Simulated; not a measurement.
# TlPb3B, a composed functional: a self-consistent calculation at fixed positions

Program: an electronic-structure code (development build), plane waves with its own PAW datasets. The cell is a known structure type with other elements put in, then strained and with its atoms displaced. It was generated, and needn't be a real material.

## Input

Lengths are in Å, energies in eV and positions fractional. Keys for the starting density, mixing and convergence are left out.

```yaml
crystal:
  lattice:
    - [5.095554, 0.179201, -0.034346]
    - [0.179201, 4.925468, 0.007171]
    - [-0.034346, 0.007171, 5.113167]
  atoms:
    - { symbol: Tl, position: [0.961899, 0.012502, 0.046639] }
    - { symbol: Pb, position: [0.987911, 0.486237, 0.538877] }
    - { symbol: Pb, position: [0.510532, 0.076808, 0.529754] }
    - { symbol: Pb, position: [0.414068, 0.439328, 0.031462] }
    - { symbol: B, position: [0.513226, 0.490826, 0.581562] }
kpoints:
  mp_grid: { grid: [4, 4, 4], shift: [0.5, 0.0, 0.5] }
magnetization:
  spin_polarized: false
scf:
  occupations: { method: fermi_dirac }
  lower_state_search: "off"
hamiltonian:
  pseudopotentials: { kind: paw }
  xc: { exchange: r2scan, correlation: pbesol }
basis:
  ecutwfc: 500
```

## Result

- Free energy: -47432.0210 eV per cell, -9486.4042 eV per atom (its zero depends on the PAW datasets)
- Energy extrapolated to zero smearing: -47431.9764 eV per cell
- Valence electrons: 58
- k-points at the start of the run: 32
- Spin: not polarised

Electrons near each atom are the smooth valence density's integral over a sphere (radii in Å: Tl 1.40, Pb 1.40, B 1.15). The spheres may overlap, only waves up to 11 Å⁻¹ are summed, and the values aren't ionic charges.

| Atom | Electrons |
|---|---|
| Tl 1 | 11.26 |
| Pb 2 | 12.03 |
| Pb 3 | 12.24 |
| Pb 4 | 12.07 |
| B 5 | 2.75 |

Long-wave Fourier components of the smooth valence density, as its integral over the cell times exp(-iG·r), in electrons:

| h k l | d, Å | Re | Im |
|---|---|---|---|
| 0 0 1 | 5.113 | -2.91 | 0.71 |
| 1 0 0 | 5.085 | -1.83 | -1.48 |
| 0 1 0 | 4.916 | -3.39 | -10.7 |
| 1 1 0 | 3.668 | -1.06 | 11.6 |
| 1 0 -1 | 3.630 | 2.61 | -2.77 |
| 1 0 1 | 3.581 | 1.19 | -5.12 |
| 0 1 1 | 3.550 | 2.27 | -1.29 |
| 0 1 -1 | 3.537 | 1.98 | 3.23 |
| 1 -1 0 | 3.415 | 1.27 | 0.26 |
| 1 1 -1 | 2.990 | 22.0 | 9.39 |
| 1 1 1 | 2.970 | 24.0 | -0.80 |
| 1 -1 -1 | 2.855 | 23.6 | 11.4 |
| 1 -1 1 | 2.825 | 26.1 | 0.52 |
| 0 0 2 | 2.556 | 22.3 | -11.6 |

This state isn't known to be the ground state.
